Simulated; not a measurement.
# SrIFe3Be, r2SCAN with spin-orbit coupling: a self-consistent calculation at fixed positions

Program: an electronic-structure code (development build), plane waves with its own PAW datasets. The cell is a crystal's, with a point defect. It was generated, and needn't be a real material.

## Input

Lengths are in Å, energies in eV and positions fractional. Keys for the starting density, mixing and convergence are left out.

```yaml
crystal:
  lattice:
    - [4.633067, 0.012013, 0.019453]
    - [0.012013, 4.653929, -4.2e-05]
    - [0.019453, -4.2e-05, 4.614615]
  atoms:
    - { symbol: Sr, position: [0.987809, 0.018248, 0.984527] }
    - { symbol: I, position: [0.515219, 0.503115, 0.472964] }
    - { symbol: Fe, position: [0.02153, 0.498931, 0.490053] }
    - { symbol: Fe, position: [0.52096, 0.988657, 0.462466] }
    - { symbol: Fe, position: [0.48547, 0.520023, 0.998738] }
    - { symbol: Be, position: [0.106513, 0.509273, 0.07339] }
kpoints:
  mp_grid: { grid: [4, 4, 4], shift: [0.5, 0.5, 0.0] }
magnetization:
  noncollinear: true
  spin_orbit: true
scf:
  occupations: { method: cold, width: 0.2489 }
hamiltonian:
  pseudopotentials: { kind: paw_fr }
  xc: r2scan
total_charge: -1
basis:
  ecutwfc: 500
```

## Result

- Free energy: -24589.2049 eV per cell, -4098.2008 eV per atom (its zero depends on the PAW datasets)
- Energy extrapolated to zero smearing: -24589.1896 eV per cell
- Valence electrons: 78
- k-points at the start of the run: 32
- Spin: spinor wavefunctions, with every site's spin moment under 0.01 μB

Electrons near each atom are the smooth valence density's integral over a sphere (radii in Å: Sr 1.40, I 1.40, Fe 1.40, Be 1.31). The spheres may overlap, only waves up to 11 Å⁻¹ are summed, and the values aren't ionic charges.

| Atom | Electrons |
|---|---|
| Sr 1 | 8.29 |
| I 2 | 15.97 |
| Fe 3 | 16.29 |
| Fe 4 | 15.97 |
| Fe 5 | 16.44 |
| Be 6 | 3.30 |

Long-wave Fourier components of the smooth valence density, as its integral over the cell times exp(-iG·r), in electrons:

| h k l | d, Å | Re | Im |
|---|---|---|---|
| 0 1 0 | 4.654 | -21.4 | 2.20 |
| 1 0 0 | 4.633 | -19.0 | -0.39 |
| 0 0 1 | 4.614 | -18.4 | -6.19 |
| 1 1 0 | 3.292 | 3.21 | 1.02 |
| 1 0 1 | 3.283 | 3.90 | 1.76 |
| 0 1 -1 | 3.277 | 2.94 | -0.57 |
| 0 1 1 | 3.277 | 3.53 | 0.58 |
| 1 -1 0 | 3.275 | 3.04 | 7.49 |
| 1 0 -1 | 3.256 | 3.43 | -6.12 |
| 1 1 1 | 2.687 | 26.9 | 1.17 |
| 1 -1 1 | 2.678 | 26.5 | 2.68 |
| 1 1 -1 | 2.672 | 26.3 | -3.43 |
| 1 -1 -1 | 2.663 | 25.3 | -1.83 |
| 0 2 0 | 2.327 | 39.9 | -1.92 |

A later search on this cell and these settings reached a state 202 meV per atom lower, so the state above isn't the ground state.
